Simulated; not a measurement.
# P2Be4Hg, ωPBEh: a self-consistent calculation at fixed positions

Program: an electronic-structure code (development build), plane waves with its own PAW datasets. The cell is a crystal's, with a point defect. It was generated, and needn't be a real material.

## Input

Lengths are in Å, energies in eV and positions fractional. Keys for the starting density, mixing and convergence are left out.

```yaml
crystal:
  lattice:
    - [4.320633, -0.018209, -0.037368]
    - [-2.176086, 3.725027, -0.042164]
    - [-0.052779, -2.596285, 7.309946]
  atoms:
    - { symbol: P, position: [0.142644, 0.359334, 0.607581] }
    - { symbol: Be, position: [0.784418, 0.601722, 0.380347] }
    - { symbol: Hg, position: [0.00059, 0.04153, 0.007292] }
    - { symbol: Be, position: [0.074565, 0.215424, 0.250924] }
    - { symbol: P, position: [0.905225, 0.800594, 0.72064] }
    - { symbol: Be, position: [0.436173, 0.846616, 0.204463] }
    - { symbol: Be, position: [0.569663, 0.151593, 0.789966] }
kpoints:
  mp_grid: { grid: [3, 3, 2], shift: [0, 0, 0] }
magnetization:
  spin_polarized: false
scf:
  occupations: { method: cold, width: 0.1277 }
hamiltonian:
  pseudopotentials: { kind: paw }
  xc: wpbeh
basis:
  ecutwfc: 420
```

## Result

The hybrid ran on the mesh above. Its free energy and density were then corrected to a 5×5×3 mesh, by adding the change that a PBE run showed between the two meshes.

- Free energy: -15681.2623 eV per cell, -2240.1803 eV per atom (its zero depends on the PAW datasets)
- Valence electrons: 38
- k-points at the start of the run: 10
- Spin: not polarised

Electrons near each atom are the smooth valence density's integral over a sphere (radii in Å: P 1.39, Be 1.31, Hg 1.40). The spheres may overlap, only waves up to 11 Å⁻¹ are summed, and the values aren't ionic charges.

| Atom | Electrons |
|---|---|
| P 1 | 4.22 |
| Be 2 | 1.33 |
| Hg 3 | 19.22 |
| Be 4 | 3.27 |
| P 5 | 5.05 |
| Be 6 | 1.38 |
| Be 7 | 1.44 |

Long-wave Fourier components of the smooth valence density, as its integral over the cell times exp(-iG·r), in electrons:

| h k l | d, Å | Re | Im |
|---|---|---|---|
| 0 0 1 | 7.266 | 13.9 | 3.11 |
| 1 -1 0 | 3.694 | 16.0 | 4.62 |
| 0 1 -1 | 3.682 | 16.4 | -2.35 |
| 1 0 0 | 3.648 | 17.4 | -0.19 |
| 0 0 2 | 3.633 | 10.3 | -3.92 |
| 1 0 -1 | 3.555 | 12.8 | -0.71 |
| 1 -1 1 | 3.546 | 13.4 | 3.33 |
| 0 1 0 | 3.481 | 13.1 | -3.60 |
| 0 1 -2 | 3.117 | 11.9 | -4.03 |
| 1 -1 -1 | 3.087 | 10.6 | 1.82 |
| 1 0 1 | 3.028 | 10.8 | 1.49 |
| 1 0 -2 | 2.875 | 12.5 | 1.60 |
| 1 -1 2 | 2.844 | 12.5 | 2.02 |
| 0 1 1 | 2.783 | 11.5 | -3.12 |

This state isn't known to be the ground state.
